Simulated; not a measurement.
# Zr4C2S2, PBE: a self-consistent calculation at fixed positions

Program: an electronic-structure code (development build), plane waves with its own PAW datasets. The cell is disordered. It was generated, and needn't be a real material.

## Input

Lengths are in Å, energies in eV and positions fractional. Keys for the starting density, mixing and convergence are left out.

```yaml
crystal:
  lattice:
    - [4.474197, -0.374485, 0.109841]
    - [-0.410415, 5.264977, 0.235547]
    - [-1.115121, 0.361619, 5.401639]
  atoms:
    - { symbol: Zr, position: [0.725129, 0.80319, 0.508359] }
    - { symbol: Zr, position: [0.134275, 0.419073, 0.70327] }
    - { symbol: Zr, position: [0.47908, 0.28774, 0.357768] }
    - { symbol: Zr, position: [0.734413, 0.078687, 0.996584] }
    - { symbol: C, position: [0.630249, 0.573509, 0.897054] }
    - { symbol: C, position: [0.459202, 0.684542, 0.121352] }
    - { symbol: S, position: [0.277017, 0.950712, 0.677335] }
    - { symbol: S, position: [0.050111, 0.739024, 0.971947] }
kpoints:
  mp_grid: { grid: [4, 4, 4], shift: [0.5, 0.0, 0.5] }
magnetization:
  spin_polarized: false
scf:
  occupations: { method: fermi_dirac }
  lower_state_search: "off"
hamiltonian:
  pseudopotentials: { kind: paw }
  xc: pbe
basis:
  ecutwfc: 420
```

## Result

- Free energy: -19038.0081 eV per cell, -2379.7510 eV per atom (its zero depends on the PAW datasets)
- Energy extrapolated to zero smearing: -19037.9077 eV per cell
- Valence electrons: 68
- k-points at the start of the run: 32
- Spin: not polarised

Electrons near each atom are the smooth valence density's integral over a sphere (radii in Å: Zr 1.40, C 1.06, S 1.32). The spheres may overlap, only waves up to 11 Å⁻¹ are summed, and the values aren't ionic charges.

| Atom | Electrons |
|---|---|
| Zr 1 | 10.38 |
| Zr 2 | 10.30 |
| Zr 3 | 10.26 |
| Zr 4 | 10.31 |
| C 5 | 3.75 |
| C 6 | 3.84 |
| S 7 | 5.87 |
| S 8 | 5.95 |

Long-wave Fourier components of the smooth valence density, as the integral over the cell of the density times exp(-iG·r), in electrons:

| h k l | d, Å | Re | Im |
|---|---|---|---|
| 0 0 1 | 5.408 | -1.08 | 6.98 |
| 0 1 0 | 5.194 | 0.60 | 1.25 |
| 1 0 0 | 4.372 | -6.92 | 5.57 |
| 0 1 1 | 3.944 | -0.40 | -1.54 |
| 1 0 -1 | 3.715 | -1.91 | -7.31 |
| 1 -1 0 | 3.603 | 3.55 | 5.44 |
| 0 1 -1 | 3.575 | 5.35 | 3.10 |
| 1 -1 -1 | 3.330 | -2.85 | 7.18 |
| 1 0 1 | 3.154 | 7.37 | 12.7 |
| 1 1 0 | 3.135 | -5.75 | 10.8 |
| 1 1 -1 | 2.786 | 6.31 | 6.24 |
| 1 -1 1 | 2.749 | -12.1 | 0.88 |
| 0 0 2 | 2.704 | 6.12 | 0.79 |
| 1 1 1 | 2.645 | 13.2 | -5.03 |

This state isn't known to be the ground state.
